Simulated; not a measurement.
# Pt6Y2, PBE with spin-orbit coupling: a self-consistent calculation at fixed positions

Program: an electronic-structure code (development build), plane waves with its own PAW datasets. The cell is a known structure type with other elements put in, at an estimated volume, with no exact symmetry. It was generated, and needn't be a real material.

## Input

Lengths are in Å, energies in eV and positions fractional. Keys for the starting density, mixing and convergence are left out.

```yaml
crystal:
  lattice:
    - [3.03344738, 4.87788408, 0.00059115]
    - [3.07989621, -4.90800014, -0.11524968]
    - [0.07873376, -0.05157642, -4.13948345]
  atoms:
    - { symbol: Pt, position: [0.831721, 0.183952, 0.772351] }
    - { symbol: Pt, position: [0.150635, 0.805176, 0.292619] }
    - { symbol: "Y", position: [0.333676, 0.610583, 0.766998] }
    - { symbol: "Y", position: [0.6258, 0.358262, 0.227412] }
    - { symbol: Pt, position: [0.295053, 0.134419, 0.769117] }
    - { symbol: Pt, position: [0.68022, 0.8753, 0.226533] }
    - { symbol: Pt, position: [0.129183, 0.313945, 0.247854] }
    - { symbol: Pt, position: [0.878472, 0.693017, 0.745069] }
kpoints:
  mp_grid: { grid: [4, 4, 4], shift: [0.0, 0.5, 0.5] }
magnetization:
  noncollinear: true
  spin_orbit: true
scf:
  occupations: { method: fermi_dirac, width: 0.1269 }
hamiltonian:
  pseudopotentials: { kind: paw_fr }
  xc: pbe
basis:
  ecutwfc: 420
```

## Result

- Free energy: -83046.9785 eV per cell, -10380.8723 eV per atom (its zero depends on the PAW datasets)
- Energy extrapolated to zero smearing: -83046.8702 eV per cell
- Valence electrons: 130
- k-points at the start of the run: 32
- Spin: spinor wavefunctions, with every site's spin moment under 0.01 μB

Electrons near each atom are the smooth valence density's integral over a sphere (radii in Å: Pt 1.40, Y 1.40). The spheres may overlap, only waves up to 11 Å⁻¹ are summed, and the values aren't ionic charges.

| Atom | Electrons |
|---|---|
| Pt 1 | 17.39 |
| Pt 2 | 17.41 |
| Y 3 | 9.53 |
| Y 4 | 9.42 |
| Pt 5 | 17.35 |
| Pt 6 | 17.29 |
| Pt 7 | 17.47 |
| Pt 8 | 17.46 |

Long-wave Fourier components of the smooth valence density, as its integral over the cell times exp(-iG·r), in electrons:

| h k l | d, Å | Re | Im |
|---|---|---|---|
| 0 1 0 | 5.203 | 8.96 | -1.15 |
| 1 0 0 | 5.162 | 16.7 | -1.73 |
| 1 -1 0 | 4.892 | 5.07 | 0.95 |
| 0 0 1 | 4.136 | 3.52 | 0.44 |
| 0 1 1 | 3.311 | 9.05 | -5.07 |
| 1 0 1 | 3.258 | -8.24 | 6.15 |
| 1 0 -1 | 3.198 | 1.94 | 1.51 |
| 1 -1 -1 | 3.197 | -10.2 | 3.21 |
| 0 1 -1 | 3.170 | -7.25 | -4.85 |
| 1 -1 1 | 3.122 | 13.6 | 5.66 |
| 1 1 0 | 3.055 | -8.61 | 4.37 |
| 1 -2 0 | 2.888 | -13.2 | 2.07 |
| 2 -1 0 | 2.866 | -12.9 | -4.57 |
| 0 2 0 | 2.602 | -28.2 | -0.27 |

This state isn't known to be the ground state.
